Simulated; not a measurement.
# S2GdRb, a composed functional: a self-consistent calculation at fixed positions

Program: an electronic-structure code (development build), plane waves with its own PAW datasets. The cell is a known structure type with other elements put in, at an estimated volume. It was generated, and needn't be a real material.

## Input

Lengths are in Å, energies in eV and positions fractional. Keys for the starting density, mixing and convergence are left out.

```yaml
crystal:
  lattice:
    - [4.15644, 0.0, 0.0]
    - [-2.07822, 3.599583, 0.0]
    - [-2.07822, 1.199861, 7.727409]
  atoms:
    - { symbol: S, position: [0.23314, 0.76686, 0.69942] }
    - { symbol: S, position: [0.76686, 0.23314, 0.30058] }
    - { symbol: Gd, position: [0.5, 0.5, 0.5], spin: 7.0 }
    - { symbol: Rb, position: [0.0, 0.0, 0.0] }
kpoints:
  mp_grid: { grid: [3, 3, 1], shift: [0, 0, 0] }
magnetization:
  spin_polarized: true
scf:
  occupations: { method: fermi_dirac, width: 0.0807 }
hamiltonian:
  pseudopotentials: { kind: paw }
  xc:
    exchange: pbe
    correlation: pbe
    exx: { coeff: 0.428, omega: 0.188 }
basis:
  ecutwfc: 420
```

## Result

The hybrid ran on the mesh above. Its free energy and density were then corrected to a 5×5×3 mesh, by adding the change that a PBE run showed between the two meshes.

- Free energy: -14422.8408 eV per cell, -3605.7102 eV per atom (its zero depends on the PAW datasets)
- Valence electrons: 39
- k-points at the start of the run: 4
- Spin: collinear
- Total spin moment of the cell: about 7.0 μB

Electrons near each atom are the smooth valence density's integral over a sphere (radii in Å: S 1.32, Gd 1.40, Rb 1.40). The spheres may overlap, only waves up to 11 Å⁻¹ are summed, and the values aren't ionic charges. The spin moments are the program's own, from other spheres that don't overlap.

| Atom | Electrons | Spin moment, μB |
|---|---|---|
| S 1 | 5.39 | -0.04 |
| S 2 | 5.39 | -0.04 |
| Gd 3 | 15.47 | 7.01 |
| Rb 4 | 7.48 | 0.00 |

Long-wave Fourier components of the smooth valence density, as its integral over the cell times exp(-iG·r), in electrons:

| h k l | d, Å | Re | Im |
|---|---|---|---|
| 0 0 1 | 7.727 | -11.8 | 0.00 |
| 0 0 2 | 3.864 | 11.6 | 0.00 |
| 0 1 0 | 3.557 | -5.87 | 0.00 |
| 1 0 0 | 3.557 | -5.87 | 0.00 |
| 1 -1 -1 | 3.557 | -5.87 | 0.00 |
| 0 1 1 | 3.438 | 9.81 | 0.00 |
| 1 0 -1 | 3.438 | 9.81 | 0.00 |
| 1 -1 0 | 3.438 | 9.81 | 0.00 |
| 0 1 -1 | 3.058 | 19.9 | 0.00 |
| 1 0 1 | 3.058 | 19.9 | 0.00 |
| 1 -1 -2 | 3.058 | 19.9 | 0.00 |
| 0 1 2 | 2.843 | -3.52 | 0.00 |
| 1 0 -2 | 2.843 | -3.52 | 0.00 |
| 1 -1 1 | 2.843 | -3.52 | 0.00 |

This state isn't known to be the ground state.
